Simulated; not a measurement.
# MoCl6K2, PBE: a self-consistent calculation at fixed positions

Program: an electronic-structure code (development build), plane waves with its own PAW datasets. The cell is strained, with displaced atoms. It was generated, and needn't be a real material.

## Input

Lengths are in Å, energies in eV and positions fractional. Keys for the starting density, mixing and convergence are left out.

```yaml
crystal:
  lattice:
    - [0.230438, 4.839897, 4.971266]
    - [4.962117, 0.144885, 5.056819]
    - [5.086448, 5.049781, 0.020554]
  atoms:
    - { symbol: Mo, position: [0.01774, 0.001071, 0.013549] }
    - { symbol: Cl, position: [0.784804, 0.243084, 0.207353] }
    - { symbol: Cl, position: [0.249537, 0.754781, 0.240724] }
    - { symbol: Cl, position: [0.228138, 0.761935, 0.763038] }
    - { symbol: Cl, position: [0.749873, 0.271099, 0.759731] }
    - { symbol: Cl, position: [0.225184, 0.247175, 0.760594] }
    - { symbol: Cl, position: [0.758489, 0.782699, 0.240323] }
    - { symbol: K, position: [0.235156, 0.257844, 0.240254] }
    - { symbol: K, position: [0.727902, 0.75064, 0.771818] }
kpoints:
  mp_grid: { grid: [4, 3, 3], shift: [0.5, 0.0, 0.0] }
magnetization:
  spin_polarized: false
scf:
  occupations: { method: fermi_dirac }
  lower_state_search: "off"
hamiltonian:
  pseudopotentials: { kind: paw }
  xc: pbe
basis:
  ecutwfc: 420
```

## Result

- Free energy: -14520.1452 eV per cell, -1613.3495 eV per atom (its zero depends on the PAW datasets)
- Energy extrapolated to zero smearing: -14519.9931 eV per cell
- Valence electrons: 74
- k-points at the start of the run: 18
- Spin: not polarised

Electrons near each atom are the smooth valence density's integral over a sphere (radii in Å: Mo 1.40, Cl 1.28, K 1.40). The spheres may overlap, only waves up to 11 Å⁻¹ are summed, and the values aren't ionic charges.

| Atom | Electrons |
|---|---|
| Mo 1 | 12.94 |
| Cl 2 | 6.40 |
| Cl 3 | 6.31 |
| Cl 4 | 6.23 |
| Cl 5 | 6.22 |
| Cl 6 | 6.29 |
| Cl 7 | 6.25 |
| K 8 | 7.79 |
| K 9 | 7.79 |

Long-wave Fourier components of the smooth valence density, as its integral over the cell times exp(-iG·r), in electrons:

| h k l | d, Å | Re | Im |
|---|---|---|---|
| 1 1 1 | 5.842 | 14.3 | -2.32 |
| 0 0 1 | 5.811 | 16.4 | -0.70 |
| 0 1 0 | 5.611 | 12.4 | -0.15 |
| 1 0 0 | 5.484 | 14.1 | -1.25 |
| 1 1 0 | 5.003 | 8.15 | -3.57 |
| 0 1 1 | 4.899 | 8.18 | -2.89 |
| 1 0 1 | 4.862 | 7.74 | -2.11 |
| 1 1 2 | 3.584 | 11.7 | -3.23 |
| 1 2 1 | 3.539 | 11.7 | -1.97 |
| 0 1 -1 | 3.512 | 11.5 | 1.38 |
| 2 1 1 | 3.462 | 11.2 | -0.24 |
| 1 0 -1 | 3.462 | 12.0 | 2.13 |
| 1 -1 0 | 3.332 | 11.3 | 1.35 |
| 1 2 2 | 3.033 | 9.58 | -3.03 |

This state isn't known to be the ground state.
